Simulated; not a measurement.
# Cl2O2Ba2, PBE: a self-consistent calculation at fixed positions

Program: an electronic-structure code (development build), plane waves with its own PAW datasets. The cell is a known structure type with other elements put in, then strained and with its atoms displaced. It was generated, and needn't be a real material.

## Input

Lengths are in Å, energies in eV and positions fractional. Keys for the starting density, mixing and convergence are left out.

```yaml
crystal:
  lattice:
    - [4.143782, -0.011486, -0.00951]
    - [-0.011486, 4.17982, 0.024879]
    - [-0.015609, 0.040837, 7.05585]
  atoms:
    - { symbol: Cl, position: [0.267552, 0.258312, 0.642552] }
    - { symbol: Cl, position: [0.7392, 0.765832, 0.342196] }
    - { symbol: O, position: [0.803975, 0.239507, 0.01055] }
    - { symbol: O, position: [0.2311, 0.752359, 0.002459] }
    - { symbol: Ba, position: [0.353535, 0.242714, 0.226652] }
    - { symbol: Ba, position: [0.762975, 0.74218, 0.785976] }
kpoints:
  mp_grid: { grid: [4, 4, 3], shift: [0.0, 0.0, 0.0] }
magnetization:
  spin_polarized: false
scf:
  occupations: { method: fermi_dirac }
  lower_state_search: "off"
hamiltonian:
  pseudopotentials: { kind: paw }
  xc: pbe
basis:
  ecutwfc: 420
```

## Result

- Free energy: -15198.1305 eV per cell, -2533.0217 eV per atom (its zero depends on the PAW datasets)
- Energy extrapolated to zero smearing: -15197.9969 eV per cell
- Valence electrons: 46
- k-points at the start of the run: 26
- Spin: not polarised

Electrons near each atom are the smooth valence density's integral over a sphere (radii in Å: Cl 1.28, O 0.95, Ba 1.40). The spheres may overlap, only waves up to 11 Å⁻¹ are summed, and the values aren't ionic charges.

| Atom | Electrons |
|---|---|
| Cl 1 | 6.26 |
| Cl 2 | 6.31 |
| O 3 | 5.44 |
| O 4 | 5.42 |
| Ba 5 | 7.51 |
| Ba 6 | 7.45 |

Long-wave Fourier components of the smooth valence density, as its integral over the cell times exp(-iG·r), in electrons:

| h k l | d, Å | Re | Im |
|---|---|---|---|
| 0 0 1 | 7.055 | 7.17 | -0.95 |
| 0 1 0 | 4.180 | 0.64 | -0.01 |
| 1 0 0 | 4.144 | -1.41 | 0.84 |
| 0 1 1 | 3.615 | -1.98 | -0.28 |
| 1 0 -1 | 3.580 | 3.20 | -2.31 |
| 0 1 -1 | 3.578 | 2.49 | 1.71 |
| 1 0 1 | 3.566 | 1.60 | 3.42 |
| 0 0 2 | 3.528 | -1.33 | -0.39 |
| 1 -1 0 | 2.951 | 4.39 | -1.03 |
| 1 1 0 | 2.935 | -4.33 | 1.92 |
| 1 -1 -1 | 2.733 | -9.84 | -0.20 |
| 1 1 1 | 2.715 | 11.8 | -1.35 |
| 0 1 2 | 2.712 | -7.87 | -0.04 |
| 1 -1 1 | 2.711 | -11.3 | 1.30 |

This state isn't known to be the ground state.
